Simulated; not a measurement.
# SrZrO3, PBE: a self-consistent calculation at fixed positions

Program: an electronic-structure code (development build), plane waves with its own PAW datasets. The cell is strained, with displaced atoms. It was generated, and needn't be a real material.

## Input

Lengths are in Å, energies in eV and positions fractional. Keys for the starting density, mixing and convergence are left out.

```yaml
crystal:
  lattice:
    - [4.134107, 0.026489, 0.036445]
    - [0.026489, 4.091589, -0.036932]
    - [0.036445, -0.036932, 4.180483]
  atoms:
    - { symbol: Sr, position: [0.953, 0.080693, 0.985325] }
    - { symbol: Zr, position: [0.506659, 0.565555, 0.406834] }
    - { symbol: O, position: [0.497239, 0.538485, 0.945318] }
    - { symbol: O, position: [0.045045, 0.535125, 0.454633] }
    - { symbol: O, position: [0.475581, 0.004605, 0.467091] }
kpoints:
  mp_grid: { grid: [4, 5, 4], shift: [0.0, 0.0, 0.0] }
magnetization:
  spin_polarized: false
scf:
  occupations: { method: fermi_dirac }
  lower_state_search: "off"
hamiltonian:
  pseudopotentials: { kind: paw }
  xc: pbe
basis:
  ecutwfc: 420
```

## Result

- Free energy: -9437.8760 eV per cell, -1887.5752 eV per atom (its zero depends on the PAW datasets)
- Energy extrapolated to zero smearing: -9437.8760 eV per cell
- Valence electrons: 40
- k-points at the start of the run: 42
- Spin: not polarised

Electrons near each atom are the smooth valence density's integral over a sphere (radii in Å: Sr 1.40, Zr 1.40, O 0.95). The spheres may overlap, only waves up to 11 Å⁻¹ are summed, and the values aren't ionic charges.

| Atom | Electrons |
|---|---|
| Sr 1 | 7.99 |
| Zr 2 | 11.12 |
| O 3 | 5.76 |
| O 4 | 5.76 |
| O 5 | 5.81 |

Long-wave Fourier components of the smooth valence density, as the integral over the cell of the density times exp(-iG·r), in electrons:

| h k l | d, Å | Re | Im |
|---|---|---|---|
| 0 0 1 | 4.179 | -5.62 | -4.62 |
| 1 0 0 | 4.133 | -7.32 | -0.23 |
| 0 1 0 | 4.091 | -6.77 | 2.38 |
| 1 0 1 | 2.965 | 4.67 | 4.76 |
| 0 1 -1 | 2.950 | 2.66 | -6.11 |
| 1 1 0 | 2.927 | 5.53 | -2.87 |
| 1 0 -1 | 2.913 | 5.45 | 1.15 |
| 0 1 1 | 2.897 | 5.27 | -1.77 |
| 1 -1 0 | 2.889 | 3.83 | 5.87 |
| 1 -1 1 | 2.405 | 9.95 | 3.42 |
| 1 1 -1 | 2.398 | 10.7 | -2.22 |
| 1 1 1 | 2.397 | 10.0 | -0.13 |
| 1 -1 -1 | 2.349 | 9.17 | 1.35 |
| 0 0 2 | 2.090 | 12.1 | 8.82 |

This state isn't known to be the ground state.
